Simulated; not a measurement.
# B4P8, r2SCAN: a self-consistent calculation at fixed positions

Program: an electronic-structure code (development build), plane waves with its own PAW datasets. The cell is a known structure type with other elements put in, at an estimated volume. It was generated, and needn't be a real material.

## Input

Lengths are in Å, energies in eV and positions fractional. Keys for the starting density, mixing and convergence are left out.

```yaml
crystal:
  lattice:
    - [5.354037, 0.0, 0.0]
    - [0.0, 5.354037, 0.0]
    - [0.0, 0.0, 5.354037]
  atoms:
    - { symbol: B, position: [0.0, 0.0, 0.0] }
    - { symbol: B, position: [0.5, 0.0, 0.5] }
    - { symbol: B, position: [0.5, 0.5, 0.0] }
    - { symbol: B, position: [0.0, 0.5, 0.5] }
    - { symbol: P, position: [0.38, 0.38, 0.38] }
    - { symbol: P, position: [0.12, 0.62, 0.88] }
    - { symbol: P, position: [0.88, 0.12, 0.62] }
    - { symbol: P, position: [0.62, 0.88, 0.12] }
    - { symbol: P, position: [0.62, 0.62, 0.62] }
    - { symbol: P, position: [0.88, 0.38, 0.12] }
    - { symbol: P, position: [0.12, 0.88, 0.38] }
    - { symbol: P, position: [0.38, 0.12, 0.88] }
kpoints:
  mp_grid: { grid: [4, 4, 4], shift: [0.5, 0.5, 0.5] }
magnetization:
  spin_polarized: false
scf:
  occupations: { method: fermi_dirac }
  lower_state_search: "off"
hamiltonian:
  pseudopotentials: { kind: paw }
  xc: r2scan
basis:
  ecutwfc: 500
```

## Result

- Free energy: -6692.4546 eV per cell, -557.7045 eV per atom (its zero depends on the PAW datasets)
- Energy extrapolated to zero smearing: -6692.3715 eV per cell
- Valence electrons: 52
- k-points at the start of the run: 4
- Spin: not polarised

Electrons near each atom are the smooth valence density's integral over a sphere (radii in Å: B 1.15, P 1.39). The spheres may overlap, only waves up to 11 Å⁻¹ are summed, and the values aren't ionic charges.

| Atom | Electrons |
|---|---|
| B 1 | 2.73 |
| B 2 | 2.73 |
| B 3 | 2.73 |
| B 4 | 2.73 |
| P 5 | 4.70 |
| P 6 | 4.70 |
| P 7 | 4.70 |
| P 8 | 4.70 |
| P 9 | 4.70 |
| P 10 | 4.70 |
| P 11 | 4.70 |
| P 12 | 4.70 |

Long-wave Fourier components of the smooth valence density, as its integral over the cell times exp(-iG·r), in electrons:

| h k l | d, Å | Re | Im |
|---|---|---|---|
| 1 1 1 | 3.091 | -0.19 | 0.00 |
| 1 1 -1 | 3.091 | -0.19 | 0.00 |
| 1 -1 1 | 3.091 | -0.19 | 0.00 |
| 1 -1 -1 | 3.091 | -0.19 | 0.00 |
| 0 0 2 | 2.677 | 5.10 | 0.00 |
| 0 2 0 | 2.677 | 5.10 | 0.00 |
| 2 0 0 | 2.677 | 5.10 | 0.00 |
| 0 2 1 | 2.394 | 4.96 | 0.00 |
| 0 2 -1 | 2.394 | -4.96 | 0.00 |
| 1 0 2 | 2.394 | 4.96 | 0.00 |
| 1 0 -2 | 2.394 | -4.96 | 0.00 |
| 2 1 0 | 2.394 | 4.96 | 0.00 |
| 2 -1 0 | 2.394 | -4.96 | 0.00 |
| 1 2 1 | 2.186 | -2.35 | 0.00 |

This state isn't known to be the ground state.
